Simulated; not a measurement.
# Pd10Sr2, a composed functional: a self-consistent calculation at fixed positions

Program: an electronic-structure code (development build), plane waves with its own PAW datasets. The cell is strained, with displaced atoms. It was generated, and needn't be a real material.

## Input

Lengths are in Å, energies in eV and positions fractional. Keys for the starting density, mixing and convergence are left out.

```yaml
crystal:
  lattice:
    - [2.734397, 4.553148, 0.006139]
    - [-2.698758, 4.538357, 4.54978]
    - [2.647983, -4.497471, 4.475286]
  atoms:
    - { symbol: Pd, position: [0.334736, 0.655651, 0.325619] }
    - { symbol: Pd, position: [0.331439, 0.180831, 0.833096] }
    - { symbol: Pd, position: [0.657555, 0.842276, 0.166563] }
    - { symbol: Pd, position: [0.682526, 0.333714, 0.677098] }
    - { symbol: Pd, position: [0.504284, 0.498065, 0.001493] }
    - { symbol: Pd, position: [0.48577, 0.005716, 0.491266] }
    - { symbol: Pd, position: [0.495201, 0.242591, 0.263243] }
    - { symbol: Pd, position: [0.495183, 0.745569, 0.729207] }
    - { symbol: Pd, position: [0.009806, 0.479479, 0.998652] }
    - { symbol: Pd, position: [0.017915, 0.989965, 0.526789] }
    - { symbol: Sr, position: [0.000625, 0.997787, 0.008346] }
    - { symbol: Sr, position: [0.990968, 0.502544, 0.495988] }
kpoints:
  mp_grid: { grid: [4, 3, 3], shift: [0.5, 0.5, 0.0] }
magnetization:
  spin_polarized: false
scf:
  occupations: { method: cold, width: 0.0814 }
  lower_state_search: "off"
hamiltonian:
  pseudopotentials: { kind: paw }
  xc: { exchange: r2scan, correlation: pbe }
basis:
  ecutwfc: 500
```

## Result

- Free energy: -76966.2590 eV per cell, -6413.8549 eV per atom (its zero depends on the PAW datasets)
- Energy extrapolated to zero smearing: -76966.2538 eV per cell
- Valence electrons: 200
- k-points at the start of the run: 18
- Spin: not polarised

Electrons near each atom are the smooth valence density's integral over a sphere (radii in Å: Pd 1.40, Sr 1.40). The spheres may overlap, only waves up to 11 Å⁻¹ are summed, and the values aren't ionic charges.

| Atom | Electrons |
|---|---|
| Pd 1 | 17.38 |
| Pd 2 | 17.38 |
| Pd 3 | 17.33 |
| Pd 4 | 17.40 |
| Pd 5 | 17.40 |
| Pd 6 | 17.45 |
| Pd 7 | 17.43 |
| Pd 8 | 17.40 |
| Pd 9 | 17.41 |
| Pd 10 | 17.40 |
| Sr 11 | 8.08 |
| Sr 12 | 8.09 |

Long-wave Fourier components of the smooth valence density, as its integral over the cell times exp(-iG·r), in electrons:

| h k l | d, Å | Re | Im |
|---|---|---|---|
| 0 1 0 | 6.502 | -1.11 | -3.32 |
| 0 0 1 | 6.408 | -1.60 | 1.25 |
| 1 0 0 | 4.672 | -45.3 | -3.85 |
| 0 1 -1 | 4.617 | -46.4 | -3.12 |
| 1 1 0 | 4.580 | -0.30 | -2.46 |
| 1 0 -1 | 4.570 | 3.10 | -3.30 |
| 1 1 -1 | 4.535 | -44.9 | -2.75 |
| 0 1 1 | 4.512 | -15.6 | -4.15 |
| 1 -1 0 | 3.310 | -0.46 | 0.13 |
| 1 0 1 | 3.289 | 0.40 | 5.84 |
| 1 -1 -1 | 3.254 | 9.06 | 2.44 |
| 0 2 0 | 3.251 | 10.6 | 3.45 |
| 1 1 1 | 3.237 | 12.3 | 5.90 |
| 1 2 -1 | 3.216 | -0.72 | -2.09 |

This state isn't known to be the ground state.
